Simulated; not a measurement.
# Na2H2O8, a composed functional: a self-consistent calculation at fixed positions

Program: an electronic-structure code (development build), plane waves with its own PAW datasets. The cell is disordered. It was generated, and needn't be a real material.

## Input

Lengths are in Å, energies in eV and positions fractional. Keys for the starting density, mixing and convergence are left out.

```yaml
crystal:
  lattice:
    - [5.298011, 0.93495, 0.244792]
    - [0.923476, 5.297935, 0.10769]
    - [-0.53714, 0.119567, 5.147197]
  atoms:
    - { symbol: Na, position: [0.456281, 0.067279, 0.021938] }
    - { symbol: Na, position: [0.197104, 0.558272, 0.524746] }
    - { symbol: H, position: [0.642999, 0.432568, 0.727676] }
    - { symbol: H, position: [0.601708, 0.351322, 0.306547] }
    - { symbol: O, position: [0.640627, 0.534847, 0.052147] }
    - { symbol: O, position: [0.76466, 0.060399, 0.47223] }
    - { symbol: O, position: [0.500286, 0.890705, 0.520364] }
    - { symbol: O, position: [0.1243, 0.087432, 0.553099] }
    - { symbol: O, position: [0.023604, 0.999019, 0.207996] }
    - { symbol: O, position: [0.943757, 0.927361, 0.849964] }
    - { symbol: O, position: [0.938003, 0.287545, 0.892452] }
    - { symbol: O, position: [0.255299, 0.666348, 0.026109] }
kpoints:
  mp_grid: { grid: [4, 4, 4], shift: [0.0, 0.5, 0.0] }
magnetization:
  spin_polarized: false
scf:
  occupations: { method: fermi_dirac, width: 0.0549 }
  lower_state_search: "off"
hamiltonian:
  pseudopotentials: { kind: paw }
  xc:
    exchange: { pbe: { weight: 1.0, kappa: 0.569, mu: 0.1267 } }
    correlation: lda
basis:
  ecutwfc: 420
```

## Result

- Free energy: -7510.4002 eV per cell, -625.8667 eV per atom (its zero depends on the PAW datasets)
- Energy extrapolated to zero smearing: -7510.3504 eV per cell
- Valence electrons: 68
- k-points at the start of the run: 32
- Spin: not polarised

Electrons near each atom are the smooth valence density's integral over a sphere (radii in Å: Na 1.40, H 0.66, O 0.95). The spheres may overlap, only waves up to 11 Å⁻¹ are summed, and the values aren't ionic charges.

| Atom | Electrons |
|---|---|
| Na 1 | 8.16 |
| Na 2 | 8.16 |
| H 3 | 0.40 |
| H 4 | 0.43 |
| O 5 | 5.26 |
| O 6 | 5.24 |
| O 7 | 5.24 |
| O 8 | 5.23 |
| O 9 | 5.21 |
| O 10 | 5.21 |
| O 11 | 5.23 |
| O 12 | 5.26 |

Long-wave Fourier components of the smooth valence density, as its integral over the cell times exp(-iG·r), in electrons:

| h k l | d, Å | Re | Im |
|---|---|---|---|
| 0 0 1 | 5.164 | 3.15 | 1.56 |
| 1 0 0 | 5.052 | 4.49 | -4.96 |
| 0 1 0 | 5.052 | 13.3 | 0.47 |
| 1 1 0 | 4.406 | 9.80 | 0.42 |
| 1 0 -1 | 3.735 | -3.32 | -0.67 |
| 0 1 1 | 3.696 | -1.40 | -2.42 |
| 0 1 -1 | 3.531 | -3.94 | -0.42 |
| 1 0 1 | 3.499 | -3.61 | 8.54 |
| 1 1 -1 | 3.381 | 2.12 | -3.99 |
| 1 1 1 | 3.324 | 3.28 | -8.39 |
| 1 -1 0 | 3.083 | -4.14 | 7.95 |
| 1 -1 -1 | 2.730 | 4.37 | -10.8 |
| 2 1 0 | 2.652 | 20.0 | 3.73 |
| 1 2 0 | 2.652 | -10.6 | 1.59 |

This state isn't known to be the ground state.
